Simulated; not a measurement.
# CaAu2In2, PBE0 with spin-orbit coupling: a self-consistent calculation at fixed positions

Program: an electronic-structure code (development build), plane waves with its own PAW datasets. The cell is a known structure type with other elements put in, at an estimated volume. It was generated, and needn't be a real material.

## Input

Lengths are in Å, energies in eV and positions fractional. Keys for the starting density, mixing and convergence are left out.

```yaml
crystal:
  lattice:
    - [0.0, 4.670708, 0.0]
    - [4.670708, 0.0, 0.0]
    - [2.335354, 2.335354, -5.416724]
  atoms:
    - { symbol: Ca, position: [0.0, 0.0, 0.0] }
    - { symbol: Au, position: [0.75, 0.25, 0.5] }
    - { symbol: Au, position: [0.25, 0.75, 0.5] }
    - { symbol: In, position: [0.362, 0.362, 0.276] }
    - { symbol: In, position: [0.638, 0.638, 0.724] }
kpoints:
  mp_grid: { grid: [3, 3, 2], shift: [0, 0, 0] }
magnetization:
  noncollinear: true
  spin_orbit: true
scf:
  occupations: { method: fermi_dirac, width: 0.0515 }
hamiltonian:
  pseudopotentials: { kind: paw_fr }
  xc: pbe0
basis:
  ecutwfc: 420
```

## Result

The hybrid ran on the mesh above. Its free energy and density were then corrected to a 4×4×4 mesh, by adding the change that a PBE run showed between the two meshes.

- Free energy: -39343.1160 eV per cell, -7868.6232 eV per atom (its zero depends on the PAW datasets)
- Valence electrons: 74
- Spin: spinor wavefunctions, with every site's spin moment under 0.01 μB

Electrons near each atom are the smooth valence density's integral over a sphere (radii in Å: Ca 1.40, Au 1.40, In 1.40). The spheres may overlap, only waves up to 11 Å⁻¹ are summed, and the values aren't ionic charges.

| Atom | Electrons |
|---|---|
| Ca 1 | 8.26 |
| Au 2 | 18.01 |
| Au 3 | 18.01 |
| In 4 | 11.68 |
| In 5 | 11.68 |

Long-wave Fourier components of the smooth valence density, as its integral over the cell times exp(-iG·r), in electrons:

| h k l | d, Å | Re | Im |
|---|---|---|---|
| 0 0 1 | 5.417 | -28.1 | 0.00 |
| 0 1 0 | 4.289 | -5.48 | 0.00 |
| 0 1 1 | 4.289 | -5.49 | 0.00 |
| 1 0 0 | 4.289 | -5.48 | 0.00 |
| 1 0 1 | 4.289 | -5.49 | 0.00 |
| 1 1 1 | 3.303 | -3.11 | 0.00 |
| 1 -1 0 | 3.303 | -3.09 | 0.00 |
| 0 1 2 | 2.857 | 17.6 | 0.00 |
| 0 1 -1 | 2.857 | 17.6 | 0.00 |
| 1 0 2 | 2.857 | 17.6 | 0.00 |
| 1 0 -1 | 2.857 | 17.6 | 0.00 |
| 1 1 0 | 2.820 | 25.0 | 0.00 |
| 1 1 2 | 2.820 | 25.0 | 0.00 |
| 1 -1 1 | 2.820 | 25.0 | 0.00 |

This state isn't known to be the ground state.
